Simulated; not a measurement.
# Pu2B4, r2SCAN: a self-consistent calculation at fixed positions

Program: an electronic-structure code (development build), plane waves with its own PAW datasets. The cell matches entry 2310089 of the Crystallography Open Database, at 1.048 times its volume per atom.

## Input

Lengths are in Å, energies in eV and positions fractional. Keys for the starting density, mixing and convergence are left out.

```yaml
crystal:
  lattice:
    - [3.22953952, 0.0, 3.96075602]
    - [-1.61476976, 2.79686247, 0.0]
    - [3.22953952, 0.0, -3.96075602]
  atoms:
    - { symbol: Pu, position: [0.0, 0.0, 0.0], spin: 5.0 }
    - { symbol: Pu, position: [0.5, 0.0, 0.5], spin: -5.0 }
    - { symbol: B, position: [0.41665, 0.6667, 0.91665] }
    - { symbol: B, position: [0.91665, 0.6667, 0.41665] }
    - { symbol: B, position: [0.0833, 0.3333, 0.5833] }
    - { symbol: B, position: [0.5833, 0.3333, 0.0833] }
kpoints:
  mp_grid: { grid: [4, 6, 4], shift: [0.0, 0.0, 0.0] }
magnetization:
  spin_polarized: true
scf:
  occupations: { method: fermi_dirac, width: 0.0152 }
hamiltonian:
  pseudopotentials: { kind: paw }
  xc: r2scan
basis:
  ecutwfc: 500
```

## Result

- Free energy: -30786.0290 eV per cell, -5131.0048 eV per atom (its zero depends on the PAW datasets)
- Energy extrapolated to zero smearing: -30786.0278 eV per cell
- Valence electrons: 44
- k-points at the start of the run: 52 (the crystal's symmetry wasn't imposed)
- Spin: collinear
- Total spin moment of the cell: about 0.0 μB

Electrons near each atom are the smooth valence density's integral over a sphere (radii in Å: Pu 1.40, B 1.15). The spheres may overlap, only waves up to 11 Å⁻¹ are summed, and the values aren't ionic charges. The spin moments are the program's own, from other spheres that don't overlap.

| Atom | Electrons | Spin moment, μB |
|---|---|---|
| Pu 1 | 13.46 | 4.14 |
| Pu 2 | 13.46 | -4.14 |
| B 3 | 3.09 | 0.00 |
| B 4 | 3.09 | 0.00 |
| B 5 | 3.09 | 0.00 |
| B 6 | 3.09 | 0.00 |

Long-wave Fourier components of the smooth valence density, as the integral over the cell of the density times exp(-iG·r), in electrons:

| h k l | d, Å | Re | Im |
|---|---|---|---|
| 1 0 -1 | 3.961 | 12.2 | 0.00 |
| 1 0 1 | 2.797 | 10.8 | 0.00 |
| 1 -1 1 | 2.797 | 10.7 | 0.00 |
| 0 1 0 | 2.797 | 10.7 | 0.00 |
| 0 0 2 | 2.285 | 10.9 | 0.00 |
| 0 1 -2 | 2.285 | 10.9 | 0.00 |
| 2 0 0 | 2.285 | 10.9 | 0.00 |
| 2 -1 0 | 2.285 | 10.9 | 0.00 |
| 1 -1 -1 | 2.285 | 10.9 | 0.00 |
| 1 1 -1 | 2.285 | 10.9 | 0.00 |
| 2 0 -2 | 1.980 | 8.40 | 0.00 |
| 0 1 -3 | 1.650 | 0.02 | 0.00 |
| 3 -1 0 | 1.650 | -0.02 | 0.00 |
| 1 0 -3 | 1.616 | 3.06 | 0.00 |

This state isn't known to be the ground state. An open f shell has many self-consistent states, and a run often ends in a higher one.
